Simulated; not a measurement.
# Cd2H4O4, PBE: a self-consistent calculation at fixed positions

Program: an electronic-structure code (development build), plane waves with its own PAW datasets. The cell is disordered. It was generated, and needn't be a real material.

## Input

Lengths are in Å, energies in eV and positions fractional. Keys for the starting density, mixing and convergence are left out.

```yaml
crystal:
  lattice:
    - [5.023759, 0.381522, -1.002382]
    - [0.454601, 4.513488, 0.281362]
    - [-0.087581, -0.514869, 4.437992]
  atoms:
    - { symbol: Cd, position: [0.168698, 0.232957, 0.469531] }
    - { symbol: Cd, position: [0.852416, 0.815613, 0.748945] }
    - { symbol: H, position: [0.397856, 0.793351, 0.667468] }
    - { symbol: H, position: [0.160693, 0.734667, 0.440676] }
    - { symbol: H, position: [0.228976, 0.574794, 0.143359] }
    - { symbol: O, position: [0.708505, 0.286773, 0.069925] }
    - { symbol: O, position: [0.038669, 0.293752, 0.939652] }
    - { symbol: O, position: [0.433996, 0.023863, 0.984593] }
    - { symbol: H, position: [0.394781, 0.511193, 0.919918] }
    - { symbol: O, position: [0.640122, 0.348586, 0.619773] }
kpoints:
  mp_grid: { grid: [4, 4, 4], shift: [0.5, 0.0, 0.5] }
magnetization:
  spin_polarized: false
scf:
  occupations: { method: fermi_dirac }
  lower_state_search: "off"
hamiltonian:
  pseudopotentials: { kind: paw }
  xc: pbe
basis:
  ecutwfc: 420
```

## Result

- Free energy: -18824.9609 eV per cell, -1882.4961 eV per atom (its zero depends on the PAW datasets)
- Energy extrapolated to zero smearing: -18824.8925 eV per cell
- Valence electrons: 68
- k-points at the start of the run: 32
- Spin: not polarised

Electrons near each atom are the smooth valence density's integral over a sphere (radii in Å: Cd 1.40, H 0.66, O 0.95). The spheres may overlap, only waves up to 11 Å⁻¹ are summed, and the values aren't ionic charges.

| Atom | Electrons |
|---|---|
| Cd 1 | 18.57 |
| Cd 2 | 18.46 |
| H 3 | 0.47 |
| H 4 | 0.58 |
| H 5 | 0.50 |
| O 6 | 5.27 |
| O 7 | 5.41 |
| O 8 | 5.32 |
| H 9 | 0.45 |
| O 10 | 5.35 |

Long-wave Fourier components of the smooth valence density, as its integral over the cell times exp(-iG·r), in electrons:

| h k l | d, Å | Re | Im |
|---|---|---|---|
| 1 0 0 | 4.952 | 13.1 | 2.12 |
| 0 1 0 | 4.486 | 6.46 | -14.5 |
| 0 0 1 | 4.357 | -5.15 | 16.9 |
| 1 0 -1 | 3.690 | 8.01 | 4.68 |
| 1 1 0 | 3.607 | -15.3 | 0.14 |
| 0 1 -1 | 3.158 | 14.9 | 2.70 |
| 1 -1 0 | 3.099 | 16.0 | -1.10 |
| 0 1 1 | 3.094 | -10.9 | 11.0 |
| 1 1 -1 | 3.051 | 16.3 | 7.90 |
| 1 0 1 | 2.969 | -18.9 | 15.7 |
| 1 -1 -1 | 2.684 | -20.6 | -11.8 |
| 1 1 1 | 2.568 | -5.22 | -1.24 |
| 2 0 0 | 2.476 | -7.84 | -3.09 |
| 1 -1 1 | 2.392 | -10.9 | 8.45 |

This state isn't known to be the ground state.
